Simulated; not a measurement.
# PaO2, a composed functional: a self-consistent calculation at fixed positions

Program: an electronic-structure code (development build), plane waves with its own PAW datasets. The cell is strained, with displaced atoms. It was generated, and needn't be a real material.

## Input

Lengths are in Å, energies in eV and positions fractional. Keys for the starting density, mixing and convergence are left out.

```yaml
crystal:
  lattice:
    - [0.009586, 2.800465, 2.804968]
    - [2.834284, 8.2e-05, 2.814472]
    - [2.822082, 2.797767, 0.012284]
  atoms:
    - { symbol: Pa, position: [0.968986, 0.939307, 0.022036] }
    - { symbol: O, position: [0.281162, 0.273238, 0.239968] }
    - { symbol: O, position: [0.694656, 0.739032, 0.778042] }
kpoints:
  mp_grid: { grid: [6, 6, 6], shift: [0.5, 0.0, 0.5] }
magnetization:
  spin_polarized: false
scf:
  occupations: { method: fermi_dirac, width: 0.0912 }
  lower_state_search: "off"
hamiltonian:
  pseudopotentials: { kind: paw }
  xc: { exchange: r2scan, correlation: pbe }
basis:
  ecutwfc: 500
```

## Result

- Free energy: -14798.1751 eV per cell, -4932.7250 eV per atom (its zero depends on the PAW datasets)
- Energy extrapolated to zero smearing: -14798.1295 eV per cell
- Valence electrons: 25
- k-points at the start of the run: 108
- Spin: not polarised

Electrons near each atom are the smooth valence density's integral over a sphere (radii in Å: Pa 1.40, O 0.95). The spheres may overlap, only waves up to 11 Å⁻¹ are summed, and the values aren't ionic charges.

| Atom | Electrons |
|---|---|
| Pa 1 | 9.68 |
| O 2 | 5.79 |
| O 3 | 5.76 |

Long-wave Fourier components of the smooth valence density, as the integral over the cell of the density times exp(-iG·r), in electrons:

| h k l | d, Å | Re | Im |
|---|---|---|---|
| 1 1 1 | 3.252 | 7.31 | 2.23 |
| 0 1 0 | 3.251 | 3.95 | 2.06 |
| 1 0 0 | 3.237 | 2.67 | 0.84 |
| 0 0 1 | 3.233 | 6.41 | -0.79 |
| 0 1 1 | 2.823 | -4.61 | 1.87 |
| 1 1 0 | 2.804 | -4.59 | 2.00 |
| 1 0 1 | 2.799 | -4.45 | 0.07 |
| 1 2 1 | 1.997 | 6.84 | 0.89 |
| 1 -1 0 | 1.989 | 7.55 | 0.38 |
| 1 1 2 | 1.987 | 7.55 | 0.03 |
| 2 1 1 | 1.982 | 6.52 | 1.26 |
| 1 0 -1 | 1.982 | 7.08 | 1.26 |
| 0 1 -1 | 1.980 | 7.28 | 0.90 |
| 0 2 1 | 1.704 | 1.07 | 0.40 |

This state isn't known to be the ground state.
